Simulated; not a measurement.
# Cd2Se4O10, PBE: a self-consistent calculation at fixed positions

Program: an electronic-structure code (development build), plane waves with its own PAW datasets. The cell is a slab in vacuum. It was generated, and needn't be a real material.

## Input

Lengths are in Å, energies in eV and positions fractional. Keys for the starting density, mixing and convergence are left out.

```yaml
crystal:
  lattice:
    - [6.99237, 0.0, 0.0]
    - [-1.964018, 6.275011, 0.0]
    - [0.0, 0.0, 15.827672]
  atoms:
    - { symbol: Cd, position: [0.685297, 0.501584, 0.081745] }
    - { symbol: Cd, position: [0.698355, 0.864111, 0.243834] }
    - { symbol: Se, position: [0.626067, 0.325853, 0.286166] }
    - { symbol: Se, position: [0.235976, 0.940934, 0.202149] }
    - { symbol: Se, position: [0.76094, 0.035548, 0.040084] }
    - { symbol: Se, position: [0.148119, 0.422837, 0.12272] }
    - { symbol: O, position: [0.773691, 0.208833, 0.251906] }
    - { symbol: O, position: [0.354299, 0.794237, 0.235084] }
    - { symbol: O, position: [0.612002, 0.165542, 0.072716] }
    - { symbol: O, position: [0.027721, 0.576924, 0.090666] }
    - { symbol: O, position: [0.670903, 0.529024, 0.221619] }
    - { symbol: O, position: [0.042179, 0.895647, 0.262768] }
    - { symbol: O, position: [0.720955, 0.84783, 0.10421] }
    - { symbol: O, position: [0.340866, 0.469035, 0.059878] }
    - { symbol: O, position: [0.37519, 0.19081, 0.243572] }
    - { symbol: O, position: [0.012741, 0.179795, 0.08105] }
kpoints:
  mp_grid: { grid: [3, 3, 1], shift: [0.5, 0.0, 0.0] }
magnetization:
  spin_polarized: false
scf:
  occupations: { method: fermi_dirac }
  lower_state_search: "off"
hamiltonian:
  pseudopotentials: { kind: paw }
  xc: pbe
basis:
  ecutwfc: 420
```

## Result

- Free energy: -44045.0627 eV per cell, -2752.8164 eV per atom (its zero depends on the PAW datasets)
- Energy extrapolated to zero smearing: -44045.0627 eV per cell
- Valence electrons: 164
- k-points at the start of the run: 5
- Spin: not polarised

Electrons near each atom are the smooth valence density's integral over a sphere (radii in Å: Cd 1.40, Se 1.40, O 0.95). The spheres may overlap, only waves up to 11 Å⁻¹ are summed, and the values aren't ionic charges.

| Atom | Electrons |
|---|---|
| Cd 1 | 18.67 |
| Cd 2 | 18.66 |
| Se 3 | 17.24 |
| Se 4 | 17.62 |
| Se 5 | 17.30 |
| Se 6 | 17.45 |
| O 7 | 5.92 |
| O 8 | 5.95 |
| O 9 | 5.84 |
| O 10 | 5.88 |
| O 11 | 5.86 |
| O 12 | 5.82 |
| O 13 | 5.96 |
| O 14 | 5.79 |
| O 15 | 5.79 |
| O 16 | 5.82 |

Long-wave Fourier components of the smooth valence density, as its integral over the cell times exp(-iG·r), in electrons:

| h k l | d, Å | Re | Im |
|---|---|---|---|
| 0 0 1 | 15.828 | 72.5 | -118 |
| 0 0 2 | 7.914 | -34.8 | -68.1 |
| 1 0 0 | 6.673 | -13.0 | 35.5 |
| 0 1 0 | 6.275 | 3.77 | -8.19 |
| 1 0 1 | 6.149 | 23.5 | 29.1 |
| 1 0 -1 | 6.149 | -15.8 | 3.15 |
| 0 1 1 | 5.833 | -9.33 | -13.9 |
| 0 1 -1 | 5.833 | -7.69 | 1.17 |
| 1 -1 0 | 5.457 | 2.23 | -0.36 |
| 0 0 3 | 5.276 | -5.49 | -0.52 |
| 1 -1 1 | 5.159 | -7.62 | 14.9 |
| 1 -1 -1 | 5.159 | 12.8 | 17.1 |
| 1 0 2 | 5.101 | 16.9 | -2.58 |
| 1 0 -2 | 5.101 | 11.2 | 12.5 |

This state isn't known to be the ground state.
